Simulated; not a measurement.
# Cs4Ga4H8, r2SCAN: a self-consistent calculation at fixed positions

Program: an electronic-structure code (development build), plane waves with its own PAW datasets. The cell is a known structure type with other elements put in, at an estimated volume. It was generated, and needn't be a real material.

## Input

Lengths are in Å, energies in eV and positions fractional. Keys for the starting density, mixing and convergence are left out.

```yaml
crystal:
  lattice:
    - [7.493215, 0.0, 0.0]
    - [0.0, 4.507631, 0.0]
    - [0.0, 0.0, 9.597339]
  atoms:
    - { symbol: Cs, position: [0.3828, 0.25, 0.1734] }
    - { symbol: Cs, position: [0.1172, 0.75, 0.6734] }
    - { symbol: Cs, position: [0.8828, 0.25, 0.3266] }
    - { symbol: Cs, position: [0.6172, 0.75, 0.8266] }
    - { symbol: Ga, position: [0.4365, 0.25, 0.5351] }
    - { symbol: Ga, position: [0.0635, 0.75, 0.0351] }
    - { symbol: Ga, position: [0.9365, 0.25, 0.9649] }
    - { symbol: Ga, position: [0.5635, 0.75, 0.4649] }
    - { symbol: H, position: [0.2229, 0.25, 0.4822] }
    - { symbol: H, position: [0.2771, 0.75, 0.9822] }
    - { symbol: H, position: [0.7229, 0.25, 0.0178] }
    - { symbol: H, position: [0.7771, 0.75, 0.5178] }
    - { symbol: H, position: [0.1044, 0.75, 0.2056] }
    - { symbol: H, position: [0.3956, 0.25, 0.7056] }
    - { symbol: H, position: [0.6044, 0.75, 0.2944] }
    - { symbol: H, position: [0.8956, 0.25, 0.7944] }
kpoints:
  mp_grid: { grid: [3, 4, 2], shift: [0.0, 0.5, 0.0] }
magnetization:
  spin_polarized: false
scf:
  occupations: { method: fermi_dirac }
  lower_state_search: "off"
hamiltonian:
  pseudopotentials: { kind: paw }
  xc: r2scan
basis:
  ecutwfc: 500
```

## Result

- Free energy: -38037.3303 eV per cell, -2377.3331 eV per atom (its zero depends on the PAW datasets)
- Energy extrapolated to zero smearing: -38037.3302 eV per cell
- Valence electrons: 96
- k-points at the start of the run: 8
- Spin: not polarised

Electrons near each atom are the smooth valence density's integral over a sphere (radii in Å: Cs 1.40, Ga 1.40, H 0.66). The spheres may overlap, only waves up to 11 Å⁻¹ are summed, and the values aren't ionic charges.

| Atom | Electrons |
|---|---|
| Cs 1 | 6.68 |
| Cs 2 | 6.68 |
| Cs 3 | 6.68 |
| Cs 4 | 6.68 |
| Ga 5 | 12.31 |
| Ga 6 | 12.31 |
| Ga 7 | 12.31 |
| Ga 8 | 12.31 |
| H 9 | 0.67 |
| H 10 | 0.67 |
| H 11 | 0.67 |
| H 12 | 0.67 |
| H 13 | 0.67 |
| H 14 | 0.67 |
| H 15 | 0.67 |
| H 16 | 0.67 |

Long-wave Fourier components of the smooth valence density, as its integral over the cell times exp(-iG·r), in electrons:

| h k l | d, Å | Re | Im |
|---|---|---|---|
| 1 0 1 | 5.906 | 33.4 | 0.00 |
| 1 0 -1 | 5.906 | 33.4 | 0.00 |
| 0 0 2 | 4.799 | 27.9 | 0.00 |
| 0 1 1 | 4.080 | -4.79 | 0.00 |
| 0 1 -1 | 4.080 | 4.79 | 0.00 |
| 1 0 2 | 4.041 | -17.7 | 0.00 |
| 1 0 -2 | 4.041 | 17.7 | 0.00 |
| 2 0 0 | 3.747 | 27.7 | 0.00 |
| 1 1 1 | 3.583 | 13.9 | 0.00 |
| 1 1 -1 | 3.583 | 13.9 | 0.00 |
| 1 -1 1 | 3.583 | -13.9 | 0.00 |
| 1 -1 -1 | 3.583 | -13.9 | 0.00 |
| 2 0 1 | 3.490 | 4.36 | 0.00 |
| 2 0 -1 | 3.490 | -4.36 | 0.00 |

This state isn't known to be the ground state.
